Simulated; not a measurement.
# Ag4Cd4, r2SCAN: a self-consistent calculation at fixed positions

Program: an electronic-structure code (development build), plane waves with its own PAW datasets. The cell is a known structure type with other elements put in, at an estimated volume, with no exact symmetry. It was generated, and needn't be a real material.

## Input

Lengths are in Å, energies in eV and positions fractional. Keys for the starting density, mixing and convergence are left out.

```yaml
crystal:
  lattice:
    - [6.74733432, 3.35533157, -0.05176859]
    - [-0.0610184, 6.83270095, -0.00738163]
    - [-0.02403838, -0.00369081, 3.40248689]
  atoms:
    - { symbol: Ag, position: [0.987614, 0.010779, 0.993045] }
    - { symbol: Ag, position: [0.985877, 0.503946, 0.999891] }
    - { symbol: Ag, position: [0.506871, 0.260265, 0.988336] }
    - { symbol: Ag, position: [0.49992, 0.750837, 0.00731] }
    - { symbol: Cd, position: [0.249514, 0.128091, 0.498831] }
    - { symbol: Cd, position: [0.249891, 0.623537, 0.515053] }
    - { symbol: Cd, position: [0.749257, 0.374944, 0.499987] }
    - { symbol: Cd, position: [0.759022, 0.859583, 0.49603] }
kpoints:
  mp_grid: { grid: [3, 3, 5], shift: [0.0, 0.0, 0.0] }
magnetization:
  spin_polarized: false
scf:
  occupations: { method: fermi_dirac }
  lower_state_search: "off"
hamiltonian:
  pseudopotentials: { kind: paw }
  xc: r2scan
basis:
  ecutwfc: 500
```

## Result

- Free energy: -63488.8470 eV per cell, -7936.1059 eV per atom (its zero depends on the PAW datasets)
- Energy extrapolated to zero smearing: -63488.8024 eV per cell
- Valence electrons: 156
- k-points at the start of the run: 23
- Spin: not polarised

Electrons near each atom are the smooth valence density's integral over a sphere (radii in Å: Ag 1.40, Cd 1.40). The spheres may overlap, only waves up to 11 Å⁻¹ are summed, and the values aren't ionic charges.

| Atom | Electrons |
|---|---|
| Ag 1 | 18.04 |
| Ag 2 | 18.07 |
| Ag 3 | 18.04 |
| Ag 4 | 18.04 |
| Cd 5 | 18.69 |
| Cd 6 | 18.71 |
| Cd 7 | 18.77 |
| Cd 8 | 18.74 |

Long-wave Fourier components of the smooth valence density, as its integral over the cell times exp(-iG·r), in electrons:

| h k l | d, Å | Re | Im |
|---|---|---|---|
| 1 0 0 | 6.777 | 0.91 | 3.61 |
| 0 1 0 | 6.145 | -2.69 | 0.10 |
| 1 1 0 | 6.057 | 1.02 | -1.14 |
| 1 -1 0 | 3.800 | 2.09 | -1.04 |
| 2 1 0 | 3.738 | -2.03 | -0.22 |
| 1 2 0 | 3.416 | -3.29 | -4.60 |
| 0 0 1 | 3.402 | -3.19 | 1.90 |
| 2 0 0 | 3.388 | -3.54 | 4.79 |
| 0 2 0 | 3.073 | -2.95 | -0.82 |
| 1 0 -1 | 3.058 | -2.25 | 2.44 |
| 2 2 0 | 3.029 | 1.59 | 4.78 |
| 1 0 1 | 3.023 | 0.64 | 2.82 |
| 0 1 1 | 2.982 | 1.25 | -1.75 |
| 1 1 -1 | 2.977 | 4.17 | -2.48 |

This state isn't known to be the ground state.
